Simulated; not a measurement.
# Cl3Al, PBE: a self-consistent calculation at fixed positions

Program: an electronic-structure code (development build), plane waves with its own PAW datasets. The cell matches entry 1010563 of the Crystallography Open Database, at 1.031 times its volume per atom.

## Input

Lengths are in Å, energies in eV and positions fractional. Keys for the starting density, mixing and convergence are left out.

```yaml
crystal:
  lattice:
    - [3.510576, 0.0, 0.0]
    - [-1.755288, 3.04025, 0.0]
    - [0.0, 0.0, 8.597123]
  atoms:
    - { symbol: Cl, position: [0.0, 0.0, 0.0] }
    - { symbol: Cl, position: [0.33333, 0.66667, 0.33333] }
    - { symbol: Cl, position: [0.66667, 0.33333, 0.66667] }
    - { symbol: Al, position: [0.0, 0.0, 0.5] }
kpoints:
  mp_grid: { grid: [6, 6, 2], shift: [0.0, 0.0, 0.0] }
magnetization:
  spin_polarized: false
scf:
  occupations: { method: fermi_dirac }
  lower_state_search: "off"
hamiltonian:
  pseudopotentials: { kind: paw }
  xc: pbe
basis:
  ecutwfc: 420
```

## Result

- Free energy: -3778.2556 eV per cell, -944.5639 eV per atom (its zero depends on the PAW datasets)
- Energy extrapolated to zero smearing: -3778.2003 eV per cell
- Valence electrons: 24
- k-points at the start of the run: 14
- Spin: not polarised

Electrons near each atom are the smooth valence density's integral over a sphere (radii in Å: Cl 1.28, Al 1.40). The spheres may overlap, only waves up to 11 Å⁻¹ are summed, and the values aren't ionic charges.

| Atom | Electrons |
|---|---|
| Cl 1 | 6.00 |
| Cl 2 | 6.19 |
| Cl 3 | 6.19 |
| Al 4 | 2.01 |

Long-wave Fourier components of the smooth valence density, as its integral over the cell times exp(-iG·r), in electrons:

| h k l | d, Å | Re | Im |
|---|---|---|---|
| 0 0 1 | 8.597 | -2.06 | 0.00 |
| 0 0 2 | 4.299 | 1.51 | 0.00 |
| 0 1 0 | 3.040 | 0.47 | 0.00 |
| 1 0 0 | 3.040 | 0.47 | 0.00 |
| 1 -1 0 | 3.040 | 0.47 | 0.00 |
| 0 1 1 | 2.866 | 9.38 | 0.00 |
| 0 1 -1 | 2.866 | -0.24 | 0.00 |
| 1 0 1 | 2.866 | -0.24 | 0.00 |
| 1 0 -1 | 2.866 | 9.38 | 0.00 |
| 1 -1 1 | 2.866 | 9.38 | 0.00 |
| 1 -1 -1 | 2.866 | -0.24 | 0.00 |
| 0 0 3 | 2.866 | 9.22 | 0.00 |
| 0 1 2 | 2.482 | -0.10 | 0.00 |
| 0 1 -2 | 2.482 | 7.60 | 0.00 |

This state isn't known to be the ground state.
